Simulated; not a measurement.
# Sc2Ce2Si2, PBE +U: a self-consistent calculation at fixed positions

Program: an electronic-structure code (development build), plane waves with its own PAW datasets. The cell matches entry 9008356 of the Crystallography Open Database, at 1.041 times its volume per atom.

## Input

Lengths are in Å, energies in eV and positions fractional. Keys for the starting density, mixing and convergence are left out.

```yaml
crystal:
  lattice:
    - [-2.17653089, 2.17653089, 7.99666064]
    - [2.17653089, -2.17653089, 7.99666064]
    - [2.17653089, 2.17653089, -7.99666064]
  atoms:
    - { symbol: Sc, position: [0.5, 0.0, 0.5] }
    - { symbol: Sc, position: [0.0, 0.5, 0.5] }
    - { symbol: Ce, position: [0.326, 0.326, 0.0], spin: 1.0 }
    - { symbol: Ce, position: [0.674, 0.674, 0.0], spin: 1.0 }
    - { symbol: Si, position: [0.124, 0.124, 0.0] }
    - { symbol: Si, position: [0.876, 0.876, 0.0] }
kpoints:
  mp_grid: { grid: [4, 4, 6], shift: [0.0, 0.0, 0.5] }
magnetization:
  spin_polarized: true
scf:
  occupations: { method: fermi_dirac }
hamiltonian:
  pseudopotentials: { kind: paw }
  xc: pbe
  hubbard:
    projectors: all-electron-ortho-atomic
    sites: [{ species: Ce, l: f, u_eff: 3.97 }]
basis:
  ecutwfc: 420
```

## Result

- Free energy: -18696.8077 eV per cell, -3116.1346 eV per atom (its zero depends on the PAW datasets)
- Energy extrapolated to zero smearing: -18696.7071 eV per cell
- Valence electrons: 54
- k-points at the start of the run: 48 (the crystal's symmetry wasn't imposed)
- Spin: collinear
- Total spin moment of the cell: about 3.4 μB

Electrons near each atom are the smooth valence density's integral over a sphere (radii in Å: Sc 1.40, Ce 1.40, Si 1.40). The spheres may overlap, only waves up to 11 Å⁻¹ are summed, and the values aren't ionic charges. The spin moments are the program's own, from other spheres that don't overlap.

| Atom | Electrons | Spin moment, μB |
|---|---|---|
| Sc 1 | 9.53 | 0.14 |
| Sc 2 | 9.53 | 0.14 |
| Ce 3 | 9.30 | 1.15 |
| Ce 4 | 9.30 | 1.15 |
| Si 5 | 3.27 | -0.02 |
| Si 6 | 3.27 | -0.02 |

Long-wave Fourier components of the smooth valence density, as its integral over the cell times exp(-iG·r), in electrons:

| h k l | d, Å | Re | Im |
|---|---|---|---|
| 1 1 -1 | 7.997 | 8.20 | 0.00 |
| 0 1 0 | 4.200 | -3.42 | 0.00 |
| 0 1 -1 | 4.200 | -3.42 | 0.00 |
| 1 0 0 | 4.200 | -3.42 | 0.00 |
| 1 0 -1 | 4.200 | -3.42 | 0.00 |
| 2 2 -2 | 3.998 | 6.85 | 0.00 |
| 1 2 -2 | 3.372 | 8.66 | 0.00 |
| 1 2 -1 | 3.372 | 8.66 | 0.00 |
| 2 1 -1 | 3.372 | 8.66 | 0.00 |
| 2 1 -2 | 3.372 | 8.66 | 0.00 |
| 0 0 1 | 3.078 | -0.89 | 0.00 |
| 1 -1 0 | 3.078 | -0.89 | 0.00 |
| 0 2 -1 | 2.873 | -16.9 | 0.00 |
| 1 1 0 | 2.873 | -16.9 | 0.00 |

This state isn't known to be the ground state. An open f shell has many self-consistent states, and a run often ends in a higher one.
